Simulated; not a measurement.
# N2CLi2, a composed functional: a self-consistent calculation at fixed positions

Program: an electronic-structure code (development build), plane waves with its own PAW datasets. The cell is strained, with displaced atoms. It was generated, and needn't be a real material.

## Input

Lengths are in Å, energies in eV and positions fractional. Keys for the starting density, mixing and convergence are left out.

```yaml
crystal:
  lattice:
    - [0.062142, 3.831188, -0.120183]
    - [3.77118, 0.062142, 0.019186]
    - [1.894109, 2.087938, -4.491113]
  atoms:
    - { symbol: "N", position: [0.096228, 0.143401, 0.702149] }
    - { symbol: "N", position: [0.832437, 0.85214, 0.266834] }
    - { symbol: C, position: [0.045829, 0.014776, 0.017196] }
    - { symbol: Li, position: [0.738133, 0.273873, 0.523226] }
    - { symbol: Li, position: [0.278646, 0.760268, 0.48914] }
kpoints:
  mp_grid: { grid: [3, 3, 3], shift: [0, 0, 0] }
magnetization:
  spin_polarized: false
scf:
  occupations: { method: fermi_dirac }
hamiltonian:
  pseudopotentials: { kind: paw }
  xc:
    exchange: pbe
    correlation: pbe
    exx: { coeff: 0.332, omega: 0.187 }
basis:
  ecutwfc: 420
```

## Result

The hybrid ran on the mesh above. Its free energy and density were then corrected to a 5×5×4 mesh, by adding the change that a PBE run showed between the two meshes.

- Free energy: -1428.9439 eV per cell, -285.7888 eV per atom (its zero depends on the PAW datasets)
- Valence electrons: 20
- k-points at the start of the run: 14
- Spin: not polarised

Electrons near each atom are the smooth valence density's integral over a sphere (radii in Å: N 1.02, C 1.06, Li 1.40). The spheres may overlap, only waves up to 11 Å⁻¹ are summed, and the values aren't ionic charges.

| Atom | Electrons |
|---|---|
| N 1 | 4.93 |
| N 2 | 5.50 |
| C 3 | 4.84 |
| Li 4 | 3.17 |
| Li 5 | 3.24 |

Long-wave Fourier components of the smooth valence density, as the integral over the cell of the density times exp(-iG·r), in electrons:

| h k l | d, Å | Re | Im |
|---|---|---|---|
| 0 0 1 | 4.434 | -3.41 | -0.13 |
| 1 0 1 | 3.595 | 6.83 | 0.61 |
| 0 1 0 | 3.484 | 6.97 | -0.15 |
| 0 1 1 | 3.454 | 7.98 | 0.03 |
| 1 0 0 | 3.433 | 6.87 | 0.52 |
| 1 1 1 | 2.730 | 4.24 | 1.91 |
| 1 -1 0 | 2.641 | 4.31 | 0.72 |
| 1 0 2 | 2.414 | -3.12 | -2.98 |
| 1 1 2 | 2.364 | 3.28 | -2.23 |
| 0 1 -1 | 2.339 | -3.48 | 0.55 |
| 1 -1 1 | 2.323 | 3.24 | -0.96 |
| 0 1 2 | 2.313 | -3.96 | -1.35 |
| 1 1 0 | 2.288 | 3.64 | -1.06 |
| 1 0 -1 | 2.270 | -2.14 | -0.65 |

This state isn't known to be the ground state.
